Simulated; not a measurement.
# Tb2S4Li2, PBE: a self-consistent calculation at fixed positions

Program: an electronic-structure code (development build), plane waves with its own PAW datasets. The cell is a known structure type with other elements put in, at an estimated volume. It was generated, and needn't be a real material.

## Input

Lengths are in Å, energies in eV and positions fractional. Keys for the starting density, mixing and convergence are left out.

```yaml
crystal:
  lattice:
    - [3.79485467, 0.0, 0.0]
    - [-1.89742783, 3.28644143, 0.0]
    - [-3.79485567, 2.19095498, 12.7709038]
  atoms:
    - { symbol: Tb, position: [0.0, 0.0, 0.0] }
    - { symbol: Tb, position: [0.0, 0.0, 0.5] }
    - { symbol: S, position: [0.25731, 0.74269, 0.385965] }
    - { symbol: S, position: [0.25731, 0.74269, 0.885965] }
    - { symbol: S, position: [0.74269, 0.25731, 0.114035] }
    - { symbol: S, position: [0.74269, 0.25731, 0.614035] }
    - { symbol: Li, position: [0.5, 0.5, 0.25] }
    - { symbol: Li, position: [0.5, 0.5, 0.75] }
kpoints:
  mp_grid: { grid: [6, 6, 2], shift: [0.0, 0.0, 0.0] }
magnetization:
  spin_polarized: true
scf:
  occupations: { method: methfessel_paxton, width: 0.0135 }
hamiltonian:
  pseudopotentials: { kind: paw }
  xc: pbe
basis:
  ecutwfc: 420
```

## Result

- Free energy: -23919.1071 eV per cell, -2989.8884 eV per atom (its zero depends on the PAW datasets)
- Energy extrapolated to zero smearing: -23919.1071 eV per cell
- Valence electrons: 68
- k-points at the start of the run: 40 (the crystal's symmetry wasn't imposed)
- Spin: collinear
- Total spin moment of the cell: about 0.0 μB

Electrons near each atom are the smooth valence density's integral over a sphere (radii in Å: Tb 1.40, S 1.32, Li 1.40). The spheres may overlap, only waves up to 11 Å⁻¹ are summed, and the values aren't ionic charges. The spin moments are the program's own, from other spheres that don't overlap.

| Atom | Electrons | Spin moment, μB |
|---|---|---|
| Tb 1 | 16.93 | -5.85 |
| Tb 2 | 16.93 | 5.85 |
| S 3 | 5.49 | 0.02 |
| S 4 | 5.49 | -0.02 |
| S 5 | 5.49 | -0.02 |
| S 6 | 5.49 | 0.02 |
| Li 7 | 2.44 | 0.00 |
| Li 8 | 2.44 | 0.00 |

Long-wave Fourier components of the smooth valence density, as its integral over the cell times exp(-iG·r), in electrons:

| h k l | d, Å | Re | Im |
|---|---|---|---|
| 0 0 2 | 6.386 | 30.8 | 0.00 |
| 0 1 0 | 3.239 | 20.0 | 0.00 |
| 1 -1 -2 | 3.239 | 20.0 | 0.00 |
| 1 0 0 | 3.239 | 20.0 | 0.00 |
| 0 0 4 | 3.193 | 16.5 | 0.00 |
| 1 -1 0 | 3.108 | 16.0 | 0.00 |
| 0 1 2 | 3.108 | 16.0 | 0.00 |
| 1 0 -2 | 3.108 | 16.0 | 0.00 |
| 0 1 -2 | 2.710 | 33.3 | 0.00 |
| 1 -1 -4 | 2.710 | 33.3 | 0.00 |
| 1 0 2 | 2.710 | 33.3 | 0.00 |
| 1 -1 2 | 2.494 | 14.6 | 0.00 |
| 1 0 -4 | 2.494 | 14.6 | 0.00 |
| 0 1 4 | 2.494 | 14.6 | 0.00 |

This state isn't known to be the ground state. An open f shell has many self-consistent states, and a run often ends in a higher one.
